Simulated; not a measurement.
# Yb4Cd2Be4, r2SCAN +U: a self-consistent calculation at fixed positions

Program: an electronic-structure code (development build), plane waves with its own PAW datasets. The cell is a known structure type with other elements put in, then strained and with its atoms displaced. It was generated, and needn't be a real material.

## Input

Lengths are in Å, energies in eV and positions fractional. Keys for the starting density, mixing and convergence are left out.

```yaml
crystal:
  lattice:
    - [3.942489, -0.009189, 0.026731]
    - [1.988714, -7.454632, -0.01357]
    - [-0.045625, -0.024184, -6.805534]
  atoms:
    - { symbol: Yb, position: [0.296197, 0.401053, 0.410179] }
    - { symbol: Yb, position: [0.736734, 0.581432, 0.897659] }
    - { symbol: Yb, position: [0.47299, 0.062903, 0.726764] }
    - { symbol: Yb, position: [0.560018, 0.93597, 0.233747] }
    - { symbol: Cd, position: [0.08322, 0.804157, 0.574821] }
    - { symbol: Cd, position: [0.917948, 0.187751, 0.083963] }
    - { symbol: Be, position: [0.058299, 0.879793, 0.955054] }
    - { symbol: Be, position: [0.905574, 0.137791, 0.444609] }
    - { symbol: Be, position: [0.309605, 0.347973, 0.971219] }
    - { symbol: Be, position: [0.676482, 0.644157, 0.470986] }
kpoints:
  mp_grid: { grid: [5, 3, 3], shift: [0.0, 0.5, 0.0] }
magnetization:
  spin_polarized: false
scf:
  occupations: { method: fermi_dirac }
hamiltonian:
  pseudopotentials: { kind: paw }
  xc: r2scan
  hubbard:
    projectors: all-electron-ortho-atomic
    sites: [{ species: Yb, l: f, u: 3.74, j: 0.73 }]
basis:
  ecutwfc: 500
```

## Result

- Free energy: -72128.0951 eV per cell, -7212.8095 eV per atom (its zero depends on the PAW datasets)
- Energy extrapolated to zero smearing: -72127.9667 eV per cell
- Valence electrons: 144
- k-points at the start of the run: 23
- Spin: not polarised

Electrons near each atom are the smooth valence density's integral over a sphere (radii in Å: Yb 1.40, Cd 1.40, Be 1.31). The spheres may overlap, only waves up to 11 Å⁻¹ are summed, and the values aren't ionic charges.

| Atom | Electrons |
|---|---|
| Yb 1 | 22.10 |
| Yb 2 | 22.08 |
| Yb 3 | 22.20 |
| Yb 4 | 22.21 |
| Cd 5 | 19.05 |
| Cd 6 | 19.11 |
| Be 7 | 1.78 |
| Be 8 | 1.83 |
| Be 9 | 1.84 |
| Be 10 | 1.82 |

Eigenvalues of the Hubbard occupation matrices (for one spin):

- Yb 1 4f: 0.98 0.98 0.98 0.98 0.99 0.99 0.99
- Yb 2 4f: 0.98 0.98 0.98 0.99 0.99 0.99 0.99
- Yb 3 4f: 0.98 0.98 0.98 0.98 0.99 0.99 0.99
- Yb 4 4f: 0.98 0.98 0.98 0.99 0.99 0.99 0.99

Long-wave Fourier components of the smooth valence density, as its integral over the cell times exp(-iG·r), in electrons:

| h k l | d, Å | Re | Im |
|---|---|---|---|
| 0 1 0 | 7.450 | 17.1 | -1.77 |
| 0 0 1 | 6.805 | -2.42 | 0.27 |
| 0 1 1 | 5.043 | -12.5 | -10.8 |
| 0 1 -1 | 5.006 | 11.8 | -5.66 |
| 1 1 0 | 3.816 | -25.7 | 4.95 |
| 1 0 0 | 3.807 | -14.7 | 4.52 |
| 0 2 0 | 3.725 | 18.0 | 0.73 |
| 0 0 2 | 3.402 | -3.21 | 1.33 |
| 1 1 -1 | 3.344 | -5.41 | -40.0 |
| 1 0 -1 | 3.343 | 6.60 | 39.4 |
| 1 1 1 | 3.312 | 4.63 | -43.0 |
| 1 0 1 | 3.301 | 0.92 | 39.7 |
| 0 2 1 | 3.277 | 35.5 | -33.9 |
| 0 2 -1 | 3.257 | -29.0 | -39.1 |

This state isn't known to be the ground state.
